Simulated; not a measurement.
# Ti2O4, LDA with spin-orbit coupling: a self-consistent calculation at fixed positions

Program: an electronic-structure code (development build), plane waves with its own PAW datasets. The cell is strained, with displaced atoms. It was generated, and needn't be a real material.

## Input

Lengths are in Å, energies in eV and positions fractional. Keys for the starting density, mixing and convergence are left out.

```yaml
crystal:
  lattice:
    - [-1.89721454, 2.07563286, 4.78353998]
    - [2.09167857, -1.89464636, 4.78889698]
    - [1.86589627, 1.86332809, -4.71160212]
  atoms:
    - { symbol: Ti, position: [0.98582482, 0.00263765, 0.98373019], spin: 1, spin_axis: [0.34558, 0.3451, -0.87263] }
    - { symbol: Ti, position: [0.7519918, 0.26162943, 0.51293434], spin: 1, spin_axis: [0.34558, 0.3451, -0.87263] }
    - { symbol: O, position: [0.17835187, 0.17733002, 0.00271274] }
    - { symbol: O, position: [0.93013589, 0.40992815, 0.49828136] }
    - { symbol: O, position: [0.56545892, 0.07121443, 0.48251819] }
    - { symbol: O, position: [0.83483052, 0.83082162, 0.00245222] }
kpoints:
  mp_grid: { grid: [5, 5, 6], shift: [0.0, 0.0, 0.5] }
magnetization:
  noncollinear: true
  spin_orbit: true
scf:
  occupations: { method: fermi_dirac }
hamiltonian:
  pseudopotentials: { kind: paw_fr }
  xc: lda
basis:
  ecutwfc: 420
```

## Result

- Free energy: -7124.5125 eV per cell, -1187.4187 eV per atom (its zero depends on the PAW datasets)
- Energy extrapolated to zero smearing: -7124.5123 eV per cell
- Valence electrons: 48
- k-points at the start of the run: 150
- Spin: spinor wavefunctions, with every site's spin moment under 0.01 μB

Electrons near each atom are the smooth valence density's integral over a sphere (radii in Å: Ti 1.40, O 0.95). The spheres may overlap, only waves up to 11 Å⁻¹ are summed, and the values aren't ionic charges.

| Atom | Electrons |
|---|---|
| Ti 1 | 13.02 |
| Ti 2 | 13.03 |
| O 3 | 5.84 |
| O 4 | 5.87 |
| O 5 | 5.85 |
| O 6 | 5.87 |

Long-wave Fourier components of the smooth valence density, as its integral over the cell times exp(-iG·r), in electrons:

| h k l | d, Å | Re | Im |
|---|---|---|---|
| 1 1 -1 | 4.781 | -0.06 | 0.16 |
| 0 1 0 | 3.708 | 12.6 | -13.4 |
| 1 0 0 | 3.689 | 13.0 | 12.9 |
| 1 0 -1 | 3.604 | 13.2 | -12.8 |
| 0 1 -1 | 3.593 | 12.6 | 12.3 |
| 1 -1 0 | 2.814 | 0.01 | 0.62 |
| 0 0 1 | 2.767 | 0.01 | 0.60 |
| 1 2 -1 | 2.532 | -0.66 | -1.43 |
| 2 1 -1 | 2.524 | -2.00 | 2.73 |
| 1 1 0 | 2.453 | 3.23 | -0.13 |
| 2 1 -2 | 2.434 | -2.27 | -1.32 |
| 1 2 -2 | 2.433 | -1.77 | 1.28 |
| 0 2 -1 | 2.427 | 3.90 | -1.28 |
| 2 0 -1 | 2.423 | 3.07 | 1.24 |

This state isn't known to be the ground state.
